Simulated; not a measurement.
# Fe2O4Ag2, LDA with spin-orbit coupling: a self-consistent calculation at fixed positions

Program: an electronic-structure code (development build), plane waves with its own PAW datasets. The cell is strained, with displaced atoms. It was generated, and needn't be a real material.

## Input

Lengths are in Å, energies in eV and positions fractional. Keys for the starting density, mixing and convergence are left out.

```yaml
crystal:
  lattice:
    - [1.520813, 2.495076, -0.011735]
    - [-1.546383, 2.509839, -0.04301]
    - [0.127559, -0.128915, 12.177317]
  atoms:
    - { symbol: Fe, position: [0.971857, 0.021968, 0.003006], spin: 4, spin_axis: [0.52046, 0.85388, -0.00402] }
    - { symbol: Fe, position: [0.010776, 0.998149, 0.505292], spin: 4, spin_axis: [0.52046, 0.85388, -0.00402] }
    - { symbol: O, position: [0.310975, 0.30669, 0.072255] }
    - { symbol: O, position: [0.71955, 0.652576, 0.585963] }
    - { symbol: O, position: [0.350243, 0.317147, 0.404553] }
    - { symbol: O, position: [0.628949, 0.700916, 0.915559] }
    - { symbol: Ag, position: [0.330542, 0.321962, 0.247888] }
    - { symbol: Ag, position: [0.667237, 0.710578, 0.748086] }
kpoints:
  mp_grid: { grid: [7, 7, 2], shift: [0.0, 0.0, 0.0] }
magnetization:
  noncollinear: true
  spin_orbit: true
scf:
  occupations: { method: fermi_dirac }
hamiltonian:
  pseudopotentials: { kind: paw_fr }
  xc: lda
basis:
  ecutwfc: 420
```

## Result

- Free energy: -25977.7690 eV per cell, -3247.2211 eV per atom (its zero depends on the PAW datasets)
- Energy extrapolated to zero smearing: -25977.6508 eV per cell
- Valence electrons: 94
- k-points at the start of the run: 98
- Spin: spinor wavefunctions
- Total spin moment of the cell: about (0.5, 1.2, -4.5) μB

Electrons near each atom are the smooth valence density's integral over a sphere (radii in Å: Fe 1.40, O 0.95, Ag 1.40). The spheres may overlap, only waves up to 11 Å⁻¹ are summed, and the values aren't ionic charges. The spin moments are the program's own, under a smooth weight round each atom that overlaps its neighbours', so an atom can show some of a neighbour's spin and they needn't add up to the total.

| Atom | Electrons | Spin moment (x, y, z), μB |
|---|---|---|
| Fe 1 | 16.73 | 0.23, 0.50, -0.94 |
| Fe 2 | 15.99 | 0.24, 0.53, -2.95 |
| O 3 | 5.71 | 0.04, 0.10, -0.18 |
| O 4 | 5.71 | 0.04, 0.09, -0.51 |
| O 5 | 5.63 | 0.03, 0.06, -0.33 |
| O 6 | 5.62 | 0.03, 0.05, -0.10 |
| Ag 7 | 18.30 | 0.00, 0.01, -0.02 |
| Ag 8 | 18.28 | 0.00, 0.01, -0.03 |

Long-wave Fourier components of the smooth valence density, as its integral over the cell times exp(-iG·r), in electrons:

| h k l | d, Å | Re | Im |
|---|---|---|---|
| 0 0 1 | 12.173 | 0.49 | 0.32 |
| 0 0 2 | 6.087 | 5.74 | -1.56 |
| 0 0 3 | 4.058 | 2.40 | 0.78 |
| 0 0 4 | 3.043 | 38.9 | -2.25 |
| 0 1 0 | 2.626 | 6.54 | -0.83 |
| 1 0 0 | 2.604 | 2.30 | 0.95 |
| 0 1 -1 | 2.582 | 28.9 | -3.71 |
| 0 1 1 | 2.552 | -26.7 | 0.29 |
| 1 0 1 | 2.549 | -27.0 | 0.94 |
| 1 0 -1 | 2.543 | 24.5 | 0.53 |
| 1 1 0 | 2.502 | -2.99 | 0.94 |
| 1 1 -1 | 2.461 | -22.3 | 1.60 |
| 1 1 1 | 2.441 | 21.7 | -1.14 |
| 0 1 -2 | 2.437 | 24.0 | -1.87 |

This state isn't known to be the ground state.
